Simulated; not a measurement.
# Li4Fe2Ga2O8, a composed functional: a self-consistent calculation at fixed positions

Program: an electronic-structure code (development build), plane waves with its own PAW datasets. The cell is a known structure type with other elements put in, at an estimated volume. It was generated, and needn't be a real material.

## Input

Lengths are in Å, energies in eV and positions fractional. Keys for the starting density, mixing and convergence are left out.

```yaml
crystal:
  lattice:
    - [6.289911, 0.0, 0.0]
    - [0.0, 5.361872, 0.0]
    - [0.0, 0.0, 4.981847]
  atoms:
    - { symbol: Li, position: [0.24615, 0.33081, 0.00692] }
    - { symbol: Li, position: [0.25385, 0.66919, 0.50692] }
    - { symbol: Li, position: [0.75385, 0.33081, 0.00692] }
    - { symbol: Li, position: [0.74615, 0.66919, 0.50692] }
    - { symbol: Fe, position: [0.5, 0.82806, 0.99801] }
    - { symbol: Fe, position: [0.0, 0.17194, 0.49801] }
    - { symbol: Ga, position: [0.0, 0.83175, 0.00943] }
    - { symbol: Ga, position: [0.5, 0.16825, 0.50943] }
    - { symbol: O, position: [0.21837, 0.68523, 0.89528] }
    - { symbol: O, position: [0.28163, 0.31477, 0.39528] }
    - { symbol: O, position: [0.78163, 0.68523, 0.89528] }
    - { symbol: O, position: [0.71837, 0.31477, 0.39528] }
    - { symbol: O, position: [0.0, 0.12537, 0.92156] }
    - { symbol: O, position: [0.5, 0.87463, 0.42156] }
    - { symbol: O, position: [0.5, 0.17326, 0.84733] }
    - { symbol: O, position: [0.0, 0.82674, 0.34733] }
kpoints:
  mp_grid: { grid: [3, 4, 4], shift: [0.0, 0.0, 0.5] }
magnetization:
  spin_polarized: false
scf:
  occupations: { method: fermi_dirac }
  lower_state_search: "off"
hamiltonian:
  pseudopotentials: { kind: paw }
  xc: { exchange: { rpw86: 0.6, pbe: 0.4 }, correlation: pbe }
basis:
  ecutwfc: 420
```

## Result

- Free energy: -21982.5730 eV per cell, -1373.9108 eV per atom (its zero depends on the PAW datasets)
- Energy extrapolated to zero smearing: -21982.3463 eV per cell
- Valence electrons: 118
- k-points at the start of the run: 12
- Spin: not polarised

Electrons near each atom are the smooth valence density's integral over a sphere (radii in Å: Li 1.40, Fe 1.40, Ga 1.40, O 0.95). The spheres may overlap, only waves up to 11 Å⁻¹ are summed, and the values aren't ionic charges.

| Atom | Electrons |
|---|---|
| Li 1 | 3.72 |
| Li 2 | 3.72 |
| Li 3 | 3.72 |
| Li 4 | 3.72 |
| Fe 5 | 15.61 |
| Fe 6 | 15.61 |
| Ga 7 | 15.55 |
| Ga 8 | 15.55 |
| O 9 | 5.80 |
| O 10 | 5.80 |
| O 11 | 5.80 |
| O 12 | 5.80 |
| O 13 | 5.83 |
| O 14 | 5.83 |
| O 15 | 5.79 |
| O 16 | 5.79 |

Long-wave Fourier components of the smooth valence density, as its integral over the cell times exp(-iG·r), in electrons:

| h k l | d, Å | Re | Im |
|---|---|---|---|
| 0 1 0 | 5.362 | 23.7 | 0.00 |
| 1 1 0 | 4.080 | 0.00 | 0.54 |
| 1 -1 0 | 4.080 | 0.00 | -0.54 |
| 1 0 1 | 3.905 | 1.34 | -2.58 |
| 1 0 -1 | 3.905 | 1.34 | 2.58 |
| 0 1 1 | 3.650 | -0.18 | 34.8 |
| 0 1 -1 | 3.650 | 0.18 | 34.8 |
| 1 1 1 | 3.157 | 0.18 | -1.95 |
| 1 1 -1 | 3.157 | 0.18 | 1.95 |
| 1 -1 1 | 3.157 | 0.18 | -1.95 |
| 1 -1 -1 | 3.157 | 0.18 | 1.95 |
| 2 0 0 | 3.145 | 35.1 | 0.00 |
| 2 1 0 | 2.713 | 38.1 | 0.00 |
| 2 -1 0 | 2.713 | 38.1 | 0.00 |

This state isn't known to be the ground state.
